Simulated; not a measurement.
# Ge2Pd2Ce2, HSE06: a self-consistent calculation at fixed positions

Program: an electronic-structure code (development build), plane waves with its own PAW datasets. The cell is a known structure type with other elements put in, at an estimated volume. It was generated, and needn't be a real material.

## Input

Lengths are in Å, energies in eV and positions fractional. Keys for the starting density, mixing and convergence are left out.

```yaml
crystal:
  lattice:
    - [2.15592, 3.734159, 0.0]
    - [-2.15592, 3.734159, 0.0]
    - [0.0, 0.0, 7.671851]
  atoms:
    - { symbol: Ge, position: [0.3333, 0.3334, 0.2289] }
    - { symbol: Ge, position: [0.6666, 0.6667, 0.7289] }
    - { symbol: Pd, position: [0.3333, 0.3334, 0.77] }
    - { symbol: Pd, position: [0.6666, 0.6667, 0.27] }
    - { symbol: Ce, position: [0.0, 0.0, 0.0042] }
    - { symbol: Ce, position: [0.0, 0.0, 0.5042] }
kpoints:
  mp_grid: { grid: [3, 3, 1], shift: [0, 0, 0] }
magnetization:
  spin_polarized: false
scf:
  occupations: { method: fermi_dirac }
hamiltonian:
  pseudopotentials: { kind: paw }
  xc: hse06
basis:
  ecutwfc: 420
```

## Result

The hybrid ran on the mesh above. Its free energy and density were then corrected to a 5×5×3 mesh, by adding the change that a PBE run showed between the two meshes.

- Free energy: -35705.0912 eV per cell, -5950.8485 eV per atom (its zero depends on the PAW datasets)
- Valence electrons: 88
- k-points at the start of the run: 4
- Spin: not polarised

Electrons near each atom are the smooth valence density's integral over a sphere (radii in Å: Ge 1.40, Pd 1.40, Ce 1.40). The spheres may overlap, only waves up to 11 Å⁻¹ are summed, and the values aren't ionic charges.

| Atom | Electrons |
|---|---|
| Ge 1 | 13.19 |
| Ge 2 | 13.19 |
| Pd 3 | 17.58 |
| Pd 4 | 17.58 |
| Ce 5 | 9.21 |
| Ce 6 | 9.21 |

Long-wave Fourier components of the smooth valence density, as the integral over the cell of the density times exp(-iG·r), in electrons:

| h k l | d, Å | Re | Im |
|---|---|---|---|
| 0 0 2 | 3.836 | -35.1 | 0.30 |
| 0 1 0 | 3.734 | -12.2 | 0.01 |
| 1 0 0 | 3.734 | -12.2 | -0.01 |
| 1 1 0 | 3.734 | -12.2 | 0.00 |
| 0 1 1 | 3.358 | 4.07 | -5.17 |
| 0 1 -1 | 3.358 | -4.07 | -5.16 |
| 1 0 1 | 3.358 | 4.07 | -5.16 |
| 1 0 -1 | 3.358 | -4.07 | -5.17 |
| 1 1 1 | 3.358 | -4.07 | 5.17 |
| 1 1 -1 | 3.358 | 4.07 | 5.17 |
| 0 1 2 | 2.676 | 26.0 | -0.60 |
| 0 1 -2 | 2.676 | 26.0 | 0.59 |
| 1 0 2 | 2.676 | 26.0 | -0.59 |
| 1 0 -2 | 2.676 | 26.0 | 0.60 |

This state isn't known to be the ground state. Spin polarisation was switched off, and a magnetic state may lie much lower.
